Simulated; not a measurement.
# CdNa4P2, a composed functional: a self-consistent calculation at fixed positions

Program: an electronic-structure code (development build), plane waves with its own PAW datasets. The cell is strained, with displaced atoms. It was generated, and needn't be a real material.

## Input

Lengths are in Å, energies in eV and positions fractional. Keys for the starting density, mixing and convergence are left out.

```yaml
crystal:
  lattice:
    - [2.895267, 4.999084, -0.011986]
    - [-2.869309, 4.984097, 0.010304]
    - [-2.913253, 1.654829, 9.155786]
  atoms:
    - { symbol: Cd, position: [0.996034, 0.005889, 0.010765] }
    - { symbol: Na, position: [0.386681, 0.234986, 0.17158] }
    - { symbol: Na, position: [0.630395, 0.76251, 0.814284] }
    - { symbol: P, position: [0.122421, 0.758759, 0.319994] }
    - { symbol: P, position: [0.895036, 0.181322, 0.721821] }
    - { symbol: Na, position: [0.27606, 0.518433, 0.639115] }
    - { symbol: Na, position: [0.795627, 0.42578, 0.363561] }
kpoints:
  mp_grid: { grid: [4, 4, 2], shift: [0.5, 0.5, 0.0] }
magnetization:
  spin_polarized: false
scf:
  occupations: { method: cold, width: 0.0404 }
  lower_state_search: "off"
hamiltonian:
  pseudopotentials: { kind: paw }
  xc: { exchange: { slater: 0.15, rpbe: 0.85 }, correlation: lda }
basis:
  ecutwfc: 420
```

## Result

- Free energy: -15806.0936 eV per cell, -2258.0134 eV per atom (its zero depends on the PAW datasets)
- Energy extrapolated to zero smearing: -15806.0936 eV per cell
- Valence electrons: 66
- k-points at the start of the run: 16
- Spin: not polarised

Electrons near each atom are the smooth valence density's integral over a sphere (radii in Å: Cd 1.40, Na 1.40, P 1.39). The spheres may overlap, only waves up to 11 Å⁻¹ are summed, and the values aren't ionic charges.

| Atom | Electrons |
|---|---|
| Cd 1 | 18.65 |
| Na 2 | 8.13 |
| Na 3 | 8.14 |
| P 4 | 4.13 |
| P 5 | 4.17 |
| Na 6 | 8.17 |
| Na 7 | 8.14 |

Long-wave Fourier components of the smooth valence density, as its integral over the cell times exp(-iG·r), in electrons:

| h k l | d, Å | Re | Im |
|---|---|---|---|
| 0 0 1 | 9.145 | 12.4 | -0.51 |
| 1 0 0 | 4.916 | 12.4 | 0.52 |
| 1 1 0 | 4.911 | 14.9 | 0.96 |
| 0 1 1 | 4.906 | 16.0 | -1.09 |
| 1 0 -1 | 4.711 | 12.4 | 3.93 |
| 1 1 1 | 4.690 | 9.37 | -0.54 |
| 0 1 0 | 4.672 | 5.32 | -2.81 |
| 0 0 2 | 4.572 | -1.18 | -1.48 |
| 0 1 2 | 4.043 | 5.28 | -2.51 |
| 1 1 -1 | 4.036 | 6.49 | 0.48 |
| 1 0 1 | 4.029 | 7.30 | -2.05 |
| 1 0 -2 | 3.710 | 37.5 | -3.57 |
| 1 1 2 | 3.692 | 37.0 | -1.84 |
| 0 1 -1 | 3.676 | 35.2 | 0.50 |

This state isn't known to be the ground state.
